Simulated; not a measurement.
# Bi2O4Br2Sr2, r2SCAN: a self-consistent calculation at fixed positions

Program: an electronic-structure code (development build), plane waves with its own PAW datasets. The cell is strained, with displaced atoms. It was generated, and needn't be a real material.

## Input

Lengths are in Å, energies in eV and positions fractional. Keys for the starting density, mixing and convergence are left out.

```yaml
crystal:
  lattice:
    - [5.763576, -0.000105, 0.000914]
    - [2.881904, -6.407469, 0.00033]
    - [-0.000894, -0.000112, -5.641908]
  atoms:
    - { symbol: Bi, position: [0.082976, 0.801793, 0.732985] }
    - { symbol: Bi, position: [0.919642, 0.14887, 0.277835] }
    - { symbol: O, position: [0.239252, 0.00547, 0.022988] }
    - { symbol: O, position: [0.749088, 0.984244, 0.486869] }
    - { symbol: O, position: [0.760083, 0.006247, 0.999392] }
    - { symbol: O, position: [0.249451, 0.033594, 0.480806] }
    - { symbol: Br, position: [0.771443, 0.503617, 0.754341] }
    - { symbol: Br, position: [0.222385, 0.480118, 0.249578] }
    - { symbol: Sr, position: [0.39075, 0.22281, 0.721492] }
    - { symbol: Sr, position: [0.569414, 0.793959, 0.26827] }
kpoints:
  mp_grid: { grid: [4, 3, 3], shift: [0.5, 0.0, 0.0] }
magnetization:
  spin_polarized: false
scf:
  occupations: { method: fermi_dirac }
  lower_state_search: "off"
hamiltonian:
  pseudopotentials: { kind: paw }
  xc: r2scan
basis:
  ecutwfc: 500
```

## Result

- Free energy: -39801.0653 eV per cell, -3980.1065 eV per atom (its zero depends on the PAW datasets)
- Energy extrapolated to zero smearing: -39801.0653 eV per cell
- Valence electrons: 88
- k-points at the start of the run: 18
- Spin: not polarised

Electrons near each atom are the smooth valence density's integral over a sphere (radii in Å: Bi 1.40, O 0.95, Br 1.40, Sr 1.40). The spheres may overlap, only waves up to 11 Å⁻¹ are summed, and the values aren't ionic charges.

| Atom | Electrons |
|---|---|
| Bi 1 | 12.52 |
| Bi 2 | 12.89 |
| O 3 | 5.63 |
| O 4 | 5.71 |
| O 5 | 5.61 |
| O 6 | 5.75 |
| Br 7 | 6.12 |
| Br 8 | 6.13 |
| Sr 9 | 8.10 |
| Sr 10 | 8.19 |

Long-wave Fourier components of the smooth valence density, as the integral over the cell of the density times exp(-iG·r), in electrons:

| h k l | d, Å | Re | Im |
|---|---|---|---|
| 0 1 0 | 6.407 | 26.4 | -0.13 |
| 0 0 1 | 5.642 | -5.31 | -2.01 |
| 1 1 0 | 5.256 | 5.44 | 1.85 |
| 1 0 0 | 5.256 | 10.2 | -1.63 |
| 0 1 1 | 4.234 | -8.07 | -4.19 |
| 0 1 -1 | 4.234 | 4.70 | 6.24 |
| 1 0 -1 | 3.846 | -6.78 | -0.39 |
| 1 1 -1 | 3.846 | 12.8 | 0.99 |
| 1 1 1 | 3.845 | -10.3 | -1.65 |
| 1 0 1 | 3.845 | 6.30 | 0.83 |
| 1 2 0 | 3.432 | 3.73 | -0.03 |
| 1 -1 0 | 3.432 | 4.25 | 0.91 |
| 0 2 0 | 3.204 | 6.55 | -3.04 |
| 1 -1 -1 | 2.932 | -29.2 | 0.88 |

This state isn't known to be the ground state.
